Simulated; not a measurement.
# Sr2Bi6Al2, r2SCAN: a self-consistent calculation at fixed positions

Program: an electronic-structure code (development build), plane waves with its own PAW datasets. The cell is a slab in vacuum. It was generated, and needn't be a real material.

## Input

Lengths are in Å, energies in eV and positions fractional. Keys for the starting density, mixing and convergence are left out.

```yaml
crystal:
  lattice:
    - [4.977862, 0.0, 0.0]
    - [2.641899, -7.204023, 0.0]
    - [0.0, 0.0, 25.2182791]
  atoms:
    - { symbol: Sr, position: [0.945181, 0.128165, 0.40065858] }
    - { symbol: Sr, position: [0.821047, 0.381421, 0.58520296] }
    - { symbol: Bi, position: [0.57428, 0.817034, 0.3370571] }
    - { symbol: Bi, position: [0.49236, 0.060076, 0.51640357] }
    - { symbol: Bi, position: [0.331417, 0.436686, 0.47100349] }
    - { symbol: Bi, position: [0.18551, 0.68349, 0.6629429] }
    - { symbol: Bi, position: [0.641813, 0.687814, 0.44622365] }
    - { symbol: Bi, position: [0.515782, 0.938879, 0.63326548] }
    - { symbol: Al, position: [0.226863, 0.566792, 0.35701993] }
    - { symbol: Al, position: [0.122782, 0.780049, 0.53589656] }
kpoints:
  mp_grid: { grid: [4, 3, 1], shift: [0.5, 0.0, 0.0] }
magnetization:
  spin_polarized: false
scf:
  occupations: { method: fermi_dirac }
  lower_state_search: "off"
hamiltonian:
  pseudopotentials: { kind: paw }
  xc: r2scan
efield:
  axis: 3
  dipole_correction: true
basis:
  ecutwfc: 500
```

## Result

- Free energy: -82656.2941 eV per cell, -8265.6294 eV per atom (its zero depends on the PAW datasets)
- Energy extrapolated to zero smearing: -82656.2176 eV per cell
- Valence electrons: 116
- k-points at the start of the run: 6
- Spin: not polarised

Electrons near each atom are the smooth valence density's integral over a sphere (radii in Å: Sr 1.40, Bi 1.40, Al 1.40). The spheres may overlap, only waves up to 11 Å⁻¹ are summed, and the values aren't ionic charges.

| Atom | Electrons |
|---|---|
| Sr 1 | 7.91 |
| Sr 2 | 7.90 |
| Bi 3 | 12.87 |
| Bi 4 | 12.89 |
| Bi 5 | 12.97 |
| Bi 6 | 12.79 |
| Bi 7 | 12.88 |
| Bi 8 | 12.78 |
| Al 9 | 1.69 |
| Al 10 | 1.70 |

Long-wave Fourier components of the smooth valence density, as its integral over the cell times exp(-iG·r), in electrons:

| h k l | d, Å | Re | Im |
|---|---|---|---|
| 0 0 1 | 25.218 | -89.8 | 2.58 |
| 0 0 2 | 12.609 | 33.3 | -0.98 |
| 0 0 3 | 8.406 | 9.54 | -5.62 |
| 0 1 0 | 7.204 | 5.39 | 22.9 |
| 0 1 1 | 6.927 | -2.76 | -10.1 |
| 0 1 -1 | 6.927 | -1.80 | -10.8 |
| 0 0 4 | 6.305 | -14.3 | 14.0 |
| 0 1 2 | 6.255 | -5.64 | -17.8 |
| 0 1 -2 | 6.255 | -3.64 | -10.1 |
| 0 1 3 | 5.470 | 14.7 | 35.3 |
| 0 1 -3 | 5.470 | 5.11 | 16.1 |
| 0 0 5 | 5.044 | -6.31 | -19.0 |
| 0 1 4 | 4.744 | -18.2 | -27.6 |
| 0 1 -4 | 4.744 | 0.25 | -1.06 |

This state isn't known to be the ground state.
